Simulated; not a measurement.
# Ta2Lu6, a composed functional: a self-consistent calculation at fixed positions

Program: an electronic-structure code (development build), plane waves with its own PAW datasets. The cell is a known structure type with other elements put in, at an estimated volume. It was generated, and needn't be a real material.

## Input

Lengths are in Å, energies in eV and positions fractional. Keys for the starting density, mixing and convergence are left out.

```yaml
crystal:
  lattice:
    - [6.234303, 0.0, 0.0]
    - [0.0, 5.185086, 0.0]
    - [0.0, 0.0, 5.538892]
  atoms:
    - { symbol: Ta, position: [0.0, 0.0, 0.667] }
    - { symbol: Ta, position: [0.5, 0.5, 0.333] }
    - { symbol: Lu, position: [0.0, 0.5, 0.333] }
    - { symbol: Lu, position: [0.5, 0.0, 0.667] }
    - { symbol: Lu, position: [0.25, 0.0, 0.167] }
    - { symbol: Lu, position: [0.75, 0.0, 0.167] }
    - { symbol: Lu, position: [0.75, 0.5, 0.833] }
    - { symbol: Lu, position: [0.25, 0.5, 0.833] }
kpoints:
  mp_grid: { grid: [2, 2, 2], shift: [0, 0, 0] }
magnetization:
  spin_polarized: false
scf:
  occupations: { method: methfessel_paxton, width: 0.0284 }
hamiltonian:
  pseudopotentials: { kind: paw }
  xc:
    exchange: pbe
    correlation: pbe
    exx: [{ coeff: 0.179, omega: 0.773 }, { coeff: 0.042 }]
basis:
  ecutwfc: 420
```

## Result

The hybrid ran on the mesh above. Its free energy and density were then corrected to a 3×4×3 mesh, by adding the change that a PBE run showed between the two meshes.

- Free energy: -108252.6857 eV per cell, -13531.5857 eV per atom (its zero depends on the PAW datasets)
- Valence electrons: 176
- k-points at the start of the run: 8
- Spin: not polarised

Electrons near each atom are the smooth valence density's integral over a sphere (radii in Å: Ta 1.40, Lu 1.40). The spheres may overlap, only waves up to 11 Å⁻¹ are summed, and the values aren't ionic charges.

| Atom | Electrons |
|---|---|
| Ta 1 | 11.15 |
| Ta 2 | 11.15 |
| Lu 3 | 23.12 |
| Lu 4 | 23.12 |
| Lu 5 | 23.12 |
| Lu 6 | 23.12 |
| Lu 7 | 23.12 |
| Lu 8 | 23.12 |

Long-wave Fourier components of the smooth valence density, as its integral over the cell times exp(-iG·r), in electrons:

| h k l | d, Å | Re | Im |
|---|---|---|---|
| 0 0 1 | 5.539 | 11.5 | 0.00 |
| 1 0 1 | 4.141 | 0.00 | -19.4 |
| 1 0 -1 | 4.141 | 0.00 | 19.4 |
| 1 1 0 | 3.986 | -22.2 | 0.00 |
| 1 -1 0 | 3.986 | -22.2 | 0.00 |
| 0 1 1 | 3.785 | 0.00 | -19.1 |
| 0 1 -1 | 3.785 | 0.00 | 19.1 |
| 1 1 1 | 3.236 | 10.8 | 0.00 |
| 1 1 -1 | 3.236 | 10.8 | 0.00 |
| 1 -1 1 | 3.236 | 10.8 | 0.00 |
| 1 -1 -1 | 3.236 | 10.8 | 0.00 |
| 2 0 0 | 3.117 | -21.6 | 0.00 |
| 0 0 2 | 2.769 | -55.4 | 0.00 |
| 2 0 1 | 2.716 | -54.1 | 0.00 |

This state isn't known to be the ground state.
